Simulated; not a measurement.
# Ni3Lu, r2SCAN with spin-orbit coupling: a self-consistent calculation at fixed positions

Program: an electronic-structure code (development build), plane waves with its own PAW datasets. The cell is a known structure type with other elements put in, at an estimated volume. It was generated, and needn't be a real material.

## Input

Lengths are in Å, energies in eV and positions fractional. Keys for the starting density, mixing and convergence are left out.

```yaml
crystal:
  lattice:
    - [3.775026, 0.0, 0.0]
    - [0.0, 3.775026, 0.0]
    - [0.0, 0.0, 3.775026]
  atoms:
    - { symbol: Ni, position: [0.0, 0.5, 0.5] }
    - { symbol: Ni, position: [0.5, 0.0, 0.5] }
    - { symbol: Ni, position: [0.5, 0.5, 0.0] }
    - { symbol: Lu, position: [0.0, 0.0, 0.0] }
kpoints:
  mp_grid: { grid: [5, 5, 5], shift: [0.5, 0.5, 0.5] }
magnetization:
  noncollinear: true
  spin_orbit: true
scf:
  occupations: { method: fermi_dirac }
hamiltonian:
  pseudopotentials: { kind: paw_fr }
  xc: r2scan
basis:
  ecutwfc: 500
```

## Result

- Free energy: -32251.2817 eV per cell, -8062.8204 eV per atom (its zero depends on the PAW datasets)
- Energy extrapolated to zero smearing: -32251.2014 eV per cell
- Valence electrons: 79
- k-points at the start of the run: 10
- Spin: spinor wavefunctions, with every site's spin moment under 0.01 μB

Electrons near each atom are the smooth valence density's integral over a sphere (radii in Å: Ni 1.38, Lu 1.40). The spheres may overlap, only waves up to 11 Å⁻¹ are summed, and the values aren't ionic charges.

| Atom | Electrons |
|---|---|
| Ni 1 | 17.79 |
| Ni 2 | 17.79 |
| Ni 3 | 17.79 |
| Lu 4 | 23.34 |

Long-wave Fourier components of the smooth valence density, as its integral over the cell times exp(-iG·r), in electrons:

| h k l | d, Å | Re | Im |
|---|---|---|---|
| 0 0 1 | 3.775 | 4.38 | 0.00 |
| 0 1 0 | 3.775 | 4.38 | 0.00 |
| 1 0 0 | 3.775 | 4.38 | 0.00 |
| 0 1 1 | 2.669 | 3.17 | 0.00 |
| 0 1 -1 | 2.669 | 3.17 | 0.00 |
| 1 0 1 | 2.669 | 3.17 | 0.00 |
| 1 0 -1 | 2.669 | 3.17 | 0.00 |
| 1 1 0 | 2.669 | 3.17 | 0.00 |
| 1 -1 0 | 2.669 | 3.17 | 0.00 |
| 1 1 1 | 2.179 | 47.2 | 0.00 |
| 1 1 -1 | 2.179 | 47.2 | 0.00 |
| 1 -1 1 | 2.179 | 47.2 | 0.00 |
| 1 -1 -1 | 2.179 | 47.2 | 0.00 |
| 0 0 2 | 1.887 | 41.7 | 0.00 |

A later search on this cell and these settings reached a lower state, so the state above isn't the ground state.
